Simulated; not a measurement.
# Al2CaSb2, r2SCAN: a self-consistent calculation at fixed positions

Program: an electronic-structure code (development build), plane waves with its own PAW datasets. The cell is a known structure type with other elements put in, at an estimated volume. It was generated, and needn't be a real material.

## Input

Lengths are in Å, energies in eV and positions fractional. Keys for the starting density, mixing and convergence are left out.

```yaml
crystal:
  lattice:
    - [4.399139, 0.0, 0.0]
    - [-2.199569, 3.809767, 0.0]
    - [0.0, 0.0, 7.393643]
  atoms:
    - { symbol: Al, position: [0.3333, 0.6667, 0.6307] }
    - { symbol: Al, position: [0.6667, 0.3333, 0.3693] }
    - { symbol: Ca, position: [0.0, 0.0, 0.0] }
    - { symbol: Sb, position: [0.3333, 0.6667, 0.2571] }
    - { symbol: Sb, position: [0.6667, 0.3333, 0.7429] }
kpoints:
  mp_grid: { grid: [5, 5, 3], shift: [0.0, 0.0, 0.0] }
magnetization:
  spin_polarized: false
scf:
  occupations: { method: tetrahedron }
  lower_state_search: "off"
hamiltonian:
  pseudopotentials: { kind: paw }
  xc: r2scan
basis:
  ecutwfc: 500
```

## Result

- Free energy: -15901.8002 eV per cell, -3180.3600 eV per atom (its zero depends on the PAW datasets)
- Valence electrons: 46
- k-points at the start of the run: 24
- Spin: not polarised

Electrons near each atom are the smooth valence density's integral over a sphere (radii in Å: Al 1.40, Ca 1.40, Sb 1.40). The spheres may overlap, only waves up to 11 Å⁻¹ are summed, and the values aren't ionic charges.

| Atom | Electrons |
|---|---|
| Al 1 | 2.09 |
| Al 2 | 2.09 |
| Ca 3 | 8.45 |
| Sb 4 | 13.35 |
| Sb 5 | 13.35 |

Long-wave Fourier components of the smooth valence density, as its integral over the cell times exp(-iG·r), in electrons:

| h k l | d, Å | Re | Im |
|---|---|---|---|
| 0 0 1 | 7.394 | 4.46 | 0.00 |
| 0 1 0 | 3.810 | -5.01 | 0.00 |
| 1 0 0 | 3.810 | -5.01 | 0.00 |
| 1 -1 0 | 3.810 | -5.02 | 0.00 |
| 0 0 2 | 3.697 | -14.3 | 0.00 |
| 0 1 1 | 3.387 | 23.0 | 0.00 |
| 0 1 -1 | 3.387 | -8.96 | 0.00 |
| 1 0 1 | 3.387 | -8.96 | 0.00 |
| 1 0 -1 | 3.387 | 23.0 | 0.00 |
| 1 -1 1 | 3.387 | 23.0 | 0.00 |
| 1 -1 -1 | 3.387 | -8.95 | 0.00 |
| 0 1 2 | 2.653 | 12.1 | 0.00 |
| 0 1 -2 | 2.653 | 13.8 | 0.00 |
| 1 0 2 | 2.653 | 13.8 | 0.00 |

This state isn't known to be the ground state.
